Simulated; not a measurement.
# Ag4Se2V, RPBE: a self-consistent calculation at fixed positions

Program: an electronic-structure code (development build), plane waves with its own PAW datasets. The cell is a stack of two films. It was generated, and needn't be a real material.

## Input

Lengths are in Å, energies in eV and positions fractional. Keys for the starting density, mixing and convergence are left out.

```yaml
crystal:
  lattice:
    - [3.377671, -0.013249, -0.017135]
    - [1.714222, -6.275373, 0.083396]
    - [-0.042835, -0.119964, 8.392597]
  atoms:
    - { symbol: Ag, position: [0.787354, 0.960263, 0.110479] }
    - { symbol: Ag, position: [0.415198, 0.74464, 0.35855] }
    - { symbol: Ag, position: [0.019264, 0.418699, 0.165723] }
    - { symbol: Ag, position: [0.696042, 0.209672, 0.408281] }
    - { symbol: Se, position: [0.522162, 0.073158, 0.798074] }
    - { symbol: Se, position: [0.308708, 0.571492, 0.711721] }
    - { symbol: V, position: [0.886696, 0.312179, 0.796737] }
kpoints:
  mp_grid: { grid: [6, 3, 2], shift: [0.5, 0.0, 0.5] }
magnetization:
  spin_polarized: false
scf:
  occupations: { method: fermi_dirac }
  lower_state_search: "off"
hamiltonian:
  pseudopotentials: { kind: paw }
  xc: rpbe
basis:
  ecutwfc: 420
```

## Result

- Free energy: -44260.1815 eV per cell, -6322.8831 eV per atom (its zero depends on the PAW datasets)
- Energy extrapolated to zero smearing: -44260.1010 eV per cell
- Valence electrons: 121
- k-points at the start of the run: 18
- Spin: not polarised

Electrons near each atom are the smooth valence density's integral over a sphere (radii in Å: Ag 1.40, Se 1.40, V 1.40). The spheres may overlap, only waves up to 11 Å⁻¹ are summed, and the values aren't ionic charges.

| Atom | Electrons |
|---|---|
| Ag 1 | 17.86 |
| Ag 2 | 17.83 |
| Ag 3 | 17.85 |
| Ag 4 | 17.84 |
| Se 5 | 15.26 |
| Se 6 | 15.03 |
| V 7 | 12.45 |

Long-wave Fourier components of the smooth valence density, as its integral over the cell times exp(-iG·r), in electrons:

| h k l | d, Å | Re | Im |
|---|---|---|---|
| 0 0 1 | 8.390 | 0.90 | -9.90 |
| 0 1 0 | 6.267 | 0.89 | -14.4 |
| 0 1 1 | 5.092 | 16.7 | -7.98 |
| 0 1 -1 | 4.952 | -2.01 | -0.23 |
| 0 0 2 | 4.195 | -32.3 | 7.48 |
| 0 1 2 | 3.534 | 19.8 | 11.7 |
| 0 1 -2 | 3.440 | 7.19 | -6.65 |
| 1 1 0 | 3.268 | 7.47 | 10.4 |
| 1 0 0 | 3.254 | -8.44 | 13.8 |
| 0 2 0 | 3.133 | 1.49 | -1.50 |
| 1 0 -1 | 3.052 | 7.21 | 17.4 |
| 1 1 -1 | 3.047 | -17.0 | 5.01 |
| 1 1 1 | 3.042 | -29.2 | 6.85 |
| 1 0 1 | 3.016 | 29.8 | -2.95 |

This state isn't known to be the ground state.
